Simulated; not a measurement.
# Li4Zn2Sn2Se7O, r2SCAN: a self-consistent calculation at fixed positions

Program: an electronic-structure code (development build), plane waves with its own PAW datasets. The cell is a crystal's, with a point defect. It was generated, and needn't be a real material.

## Input

Lengths are in Å, energies in eV and positions fractional. Keys for the starting density, mixing and convergence are left out.

```yaml
crystal:
  lattice:
    - [6.580058, -0.035942, 0.011871]
    - [-0.0378, 7.02959, -0.097143]
    - [0.007635, -0.114972, 8.415175]
  atoms:
    - { symbol: Li, position: [0.409471, 0.14015, 0.336199] }
    - { symbol: Li, position: [0.861387, 0.866795, 0.887503] }
    - { symbol: Li, position: [0.360667, 0.651856, 0.105528] }
    - { symbol: Li, position: [0.881564, 0.315693, 0.596966] }
    - { symbol: Zn, position: [0.336906, 0.666593, 0.618968] }
    - { symbol: Zn, position: [0.874665, 0.316595, 0.109246] }
    - { symbol: Sn, position: [0.881099, 0.846708, 0.36531] }
    - { symbol: Sn, position: [0.337885, 0.173261, 0.834513] }
    - { symbol: Se, position: [0.507526, 0.809514, 0.357886] }
    - { symbol: Se, position: [0.964396, 0.17057, 0.849976] }
    - { symbol: Se, position: [0.487497, 0.32739, 0.603643] }
    - { symbol: Se, position: [0.97652, 0.654252, 0.08981] }
    - { symbol: Se, position: [0.497213, 0.820944, 0.855243] }
    - { symbol: O, position: [0.99751, 0.177015, 0.34904] }
    - { symbol: Se, position: [0.991691, 0.661144, 0.589832] }
    - { symbol: Se, position: [0.495918, 0.355317, 0.08678] }
kpoints:
  mp_grid: { grid: [3, 3, 2], shift: [0.5, 0.0, 0.0] }
magnetization:
  spin_polarized: false
scf:
  occupations: { method: fermi_dirac }
  lower_state_search: "off"
hamiltonian:
  pseudopotentials: { kind: paw }
  xc: r2scan
basis:
  ecutwfc: 500
```

## Result

- Free energy: -58475.2329 eV per cell, -3654.7021 eV per atom (its zero depends on the PAW datasets)
- Energy extrapolated to zero smearing: -58475.2327 eV per cell
- Valence electrons: 182
- k-points at the start of the run: 10
- Spin: not polarised

Electrons near each atom are the smooth valence density's integral over a sphere (radii in Å: Li 1.40, Zn 1.40, Sn 1.40, Se 1.40, O 0.95). The spheres may overlap, only waves up to 11 Å⁻¹ are summed, and the values aren't ionic charges.

| Atom | Electrons |
|---|---|
| Li 1 | 2.61 |
| Li 2 | 2.99 |
| Li 3 | 2.94 |
| Li 4 | 2.70 |
| Zn 5 | 11.27 |
| Zn 6 | 11.08 |
| Sn 7 | 12.15 |
| Sn 8 | 12.26 |
| Se 9 | 15.14 |
| Se 10 | 15.21 |
| Se 11 | 15.13 |
| Se 12 | 15.07 |
| Se 13 | 15.06 |
| O 14 | 5.40 |
| Se 15 | 15.19 |
| Se 16 | 15.10 |

Long-wave Fourier components of the smooth valence density, as its integral over the cell times exp(-iG·r), in electrons:

| h k l | d, Å | Re | Im |
|---|---|---|---|
| 0 0 1 | 8.413 | 5.27 | 10.2 |
| 0 1 0 | 7.027 | -7.28 | 7.33 |
| 1 0 0 | 6.580 | -5.21 | 1.82 |
| 0 1 -1 | 5.468 | -11.4 | -28.1 |
| 0 1 1 | 5.322 | 10.1 | -20.1 |
| 1 0 1 | 5.189 | 24.3 | -5.21 |
| 1 0 -1 | 5.177 | -14.9 | 14.2 |
| 1 -1 0 | 4.829 | 0.07 | -1.18 |
| 1 1 0 | 4.777 | -1.31 | 7.02 |
| 1 -1 1 | 4.226 | -5.98 | -0.92 |
| 0 0 2 | 4.206 | 6.02 | -5.35 |
| 1 1 -1 | 4.185 | -4.78 | -16.8 |
| 1 -1 -1 | 4.151 | 0.61 | -0.48 |
| 1 1 1 | 4.125 | 1.74 | -12.2 |

This state isn't known to be the ground state.
